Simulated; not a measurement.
# AgAlS2, PBE: a self-consistent calculation at fixed positions

Program: an electronic-structure code (development build), plane waves with its own PAW datasets. The cell matches entry 7209296 of the Crystallography Open Database, at 0.992 times its volume per atom. It carries a charge of -1 e.

## Input

Lengths are in Å, energies in eV and positions fractional. Keys for the starting density, mixing and convergence are left out.

```yaml
crystal:
  lattice:
    - [3.49050033, 0.0, 0.0]
    - [-1.74525016, 3.02286304, 0.0]
    - [0.0, 0.0, 6.82143492]
  atoms:
    - { symbol: Ag, position: [0.3333, 0.6667, 0.545], spin: 0.25 }
    - { symbol: Al, position: [0.0, 0.0, 0.0], spin: 0.25 }
    - { symbol: S, position: [0.3333, 0.6667, 0.186], spin: 0.25 }
    - { symbol: S, position: [0.6667, 0.3333, 0.814], spin: 0.25 }
kpoints:
  mp_grid: { grid: [6, 6, 3], shift: [0.0, 0.0, 0.0] }
magnetization:
  spin_polarized: true
scf:
  occupations: { method: fermi_dirac, width: 0.0933 }
hamiltonian:
  pseudopotentials: { kind: paw }
  xc: pbe
basis:
  ecutwfc: 420
total_charge: -1.0
```

## Result

- Free energy: -9923.8969 eV per cell, -2480.9742 eV per atom (its zero depends on the PAW datasets)
- Energy extrapolated to zero smearing: -9923.8744 eV per cell
- Valence electrons: 35
- k-points at the start of the run: 34
- Spin: collinear, with every site's spin moment under 0.01 μB

Electrons near each atom are the smooth valence density's integral over a sphere (radii in Å: Ag 1.40, Al 1.40, S 1.32). The spheres may overlap, only waves up to 11 Å⁻¹ are summed, and the values aren't ionic charges.

| Atom | Electrons |
|---|---|
| Ag 1 | 18.15 |
| Al 2 | 2.69 |
| S 3 | 5.64 |
| S 4 | 5.65 |

Long-wave Fourier components of the smooth valence density, as the integral over the cell of the density times exp(-iG·r), in electrons:

| h k l | d, Å | Re | Im |
|---|---|---|---|
| 0 0 1 | 6.821 | -10.5 | 4.85 |
| 0 0 2 | 3.411 | 8.00 | -7.37 |
| 0 1 0 | 3.023 | -8.52 | 11.0 |
| 1 0 0 | 3.023 | -8.52 | -11.0 |
| 1 -1 0 | 3.023 | -8.54 | 11.0 |
| 0 1 1 | 2.764 | 5.88 | -11.5 |
| 0 1 -1 | 2.764 | 4.32 | -8.22 |
| 1 0 1 | 2.764 | 4.32 | 8.22 |
| 1 0 -1 | 2.764 | 5.88 | 11.5 |
| 1 -1 1 | 2.764 | 5.88 | -11.5 |
| 1 -1 -1 | 2.764 | 4.33 | -8.22 |
| 0 0 3 | 2.274 | -9.14 | 7.39 |
| 0 1 2 | 2.262 | 3.09 | 9.79 |
| 0 1 -2 | 2.262 | -9.50 | 4.52 |

This state isn't known to be the ground state.
